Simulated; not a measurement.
# Ge4Rh8, PBE: a self-consistent calculation at fixed positions

Program: an electronic-structure code (development build), plane waves with its own PAW datasets. The cell matches entry 9009208 of the Crystallography Open Database, at 0.999 times its volume per atom.

## Input

Lengths are in Å, energies in eV and positions fractional. Keys for the starting density, mixing and convergence are left out.

```yaml
crystal:
  lattice:
    - [7.567612, 0.0, 0.0]
    - [0.0, 5.438284, 0.0]
    - [0.0, 0.0, 3.998738]
  atoms:
    - { symbol: Ge, position: [0.605, 0.713, 0.25] }
    - { symbol: Ge, position: [0.395, 0.287, 0.75] }
    - { symbol: Ge, position: [0.105, 0.787, 0.75] }
    - { symbol: Ge, position: [0.895, 0.213, 0.25] }
    - { symbol: Rh, position: [0.207, 0.029, 0.25] }
    - { symbol: Rh, position: [0.793, 0.971, 0.75] }
    - { symbol: Rh, position: [0.707, 0.471, 0.75] }
    - { symbol: Rh, position: [0.293, 0.529, 0.25] }
    - { symbol: Rh, position: [0.571, 0.163, 0.25] }
    - { symbol: Rh, position: [0.429, 0.837, 0.75] }
    - { symbol: Rh, position: [0.071, 0.337, 0.75] }
    - { symbol: Rh, position: [0.929, 0.663, 0.25] }
kpoints:
  mp_grid: { grid: [3, 4, 5], shift: [0.5, 0.0, 0.5] }
magnetization:
  spin_polarized: false
scf:
  occupations: { method: fermi_dirac }
  lower_state_search: "off"
hamiltonian:
  pseudopotentials: { kind: paw }
  xc: pbe
basis:
  ecutwfc: 420
```

## Result

- Free energy: -68408.4644 eV per cell, -5700.7054 eV per atom (its zero depends on the PAW datasets)
- Energy extrapolated to zero smearing: -68408.3238 eV per cell
- Valence electrons: 192
- k-points at the start of the run: 18
- Spin: not polarised

Electrons near each atom are the smooth valence density's integral over a sphere (radii in Å: Ge 1.40, Rh 1.40). The spheres may overlap, only waves up to 11 Å⁻¹ are summed, and the values aren't ionic charges.

| Atom | Electrons |
|---|---|
| Ge 1 | 13.49 |
| Ge 2 | 13.49 |
| Ge 3 | 13.49 |
| Ge 4 | 13.49 |
| Rh 5 | 16.44 |
| Rh 6 | 16.44 |
| Rh 7 | 16.44 |
| Rh 8 | 16.44 |
| Rh 9 | 16.56 |
| Rh 10 | 16.56 |
| Rh 11 | 16.56 |
| Rh 12 | 16.56 |

Long-wave Fourier components of the smooth valence density, as its integral over the cell times exp(-iG·r), in electrons:

| h k l | d, Å | Re | Im |
|---|---|---|---|
| 1 1 0 | 4.416 | -2.86 | 0.00 |
| 1 -1 0 | 4.416 | -2.86 | 0.00 |
| 2 0 0 | 3.784 | -0.74 | 0.00 |
| 1 0 1 | 3.535 | 0.04 | 0.00 |
| 1 0 -1 | 3.535 | -0.04 | 0.00 |
| 2 1 0 | 3.106 | 3.59 | 0.00 |
| 2 -1 0 | 3.106 | -3.59 | 0.00 |
| 1 1 1 | 2.964 | 1.15 | 0.00 |
| 1 1 -1 | 2.964 | -1.15 | 0.00 |
| 1 -1 1 | 2.964 | -1.15 | 0.00 |
| 1 -1 -1 | 2.964 | 1.15 | 0.00 |
| 0 2 0 | 2.719 | -13.8 | 0.00 |
| 1 2 0 | 2.559 | 11.1 | 0.00 |
| 1 -2 0 | 2.559 | -11.1 | 0.00 |

This state isn't known to be the ground state.
